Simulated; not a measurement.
# Mo, PBE: a self-consistent calculation at fixed positions

Program: an electronic-structure code (development build), plane waves with its own PAW datasets. The cell is a known structure type with other elements put in, at an estimated volume. It was generated, and needn't be a real material.

## Input

Lengths are in Å, energies in eV and positions fractional. Keys for the starting density, mixing and convergence are left out.

```yaml
crystal:
  lattice:
    - [-1.61583, 1.61583, 1.61583]
    - [1.61583, -1.61583, 1.61583]
    - [1.61583, 1.61583, -1.61583]
  atoms:
    - { symbol: Mo, position: [0.0, 0.0, 0.0] }
kpoints:
  mp_grid: { grid: [8, 8, 8], shift: [0.0, 0.0, 0.0] }
magnetization:
  spin_polarized: false
scf:
  occupations: { method: fermi_dirac }
  lower_state_search: "off"
hamiltonian:
  pseudopotentials: { kind: paw }
  xc: pbe
basis:
  ecutwfc: 420
```

## Result

- Free energy: -4955.9629 eV per cell, -4955.9629 eV per atom (its zero depends on the PAW datasets)
- Energy extrapolated to zero smearing: -4955.9503 eV per cell
- Valence electrons: 14
- k-points at the start of the run: 29
- Spin: not polarised

Electrons near each atom are the smooth valence density's integral over a sphere (radii in Å: Mo 1.40). The spheres may overlap, only waves up to 11 Å⁻¹ are summed, and the values aren't ionic charges.

| Atom | Electrons |
|---|---|
| Mo 1 | 12.65 |

Long-wave Fourier components of the smooth valence density, as its integral over the cell times exp(-iG·r), in electrons:

| h k l | d, Å | Re | Im |
|---|---|---|---|
| 0 1 -1 | 2.285 | 5.38 | 0.00 |
| 1 0 0 | 2.285 | 5.38 | 0.00 |
| 0 0 1 | 2.285 | 5.38 | 0.00 |
| 0 1 0 | 2.285 | 5.38 | 0.00 |
| 1 0 -1 | 2.285 | 5.38 | 0.00 |
| 1 -1 0 | 2.285 | 5.38 | 0.00 |
| 1 1 -1 | 1.616 | 2.69 | 0.00 |
| 1 -1 1 | 1.616 | 2.69 | 0.00 |
| 1 -1 -1 | 1.616 | 2.69 | 0.00 |
| 0 1 1 | 1.319 | 1.45 | 0.00 |
| 0 1 -2 | 1.319 | 1.45 | 0.00 |
| 0 2 -1 | 1.319 | 1.45 | 0.00 |
| 1 0 1 | 1.319 | 1.45 | 0.00 |
| 1 0 -2 | 1.319 | 1.45 | 0.00 |

This state isn't known to be the ground state.
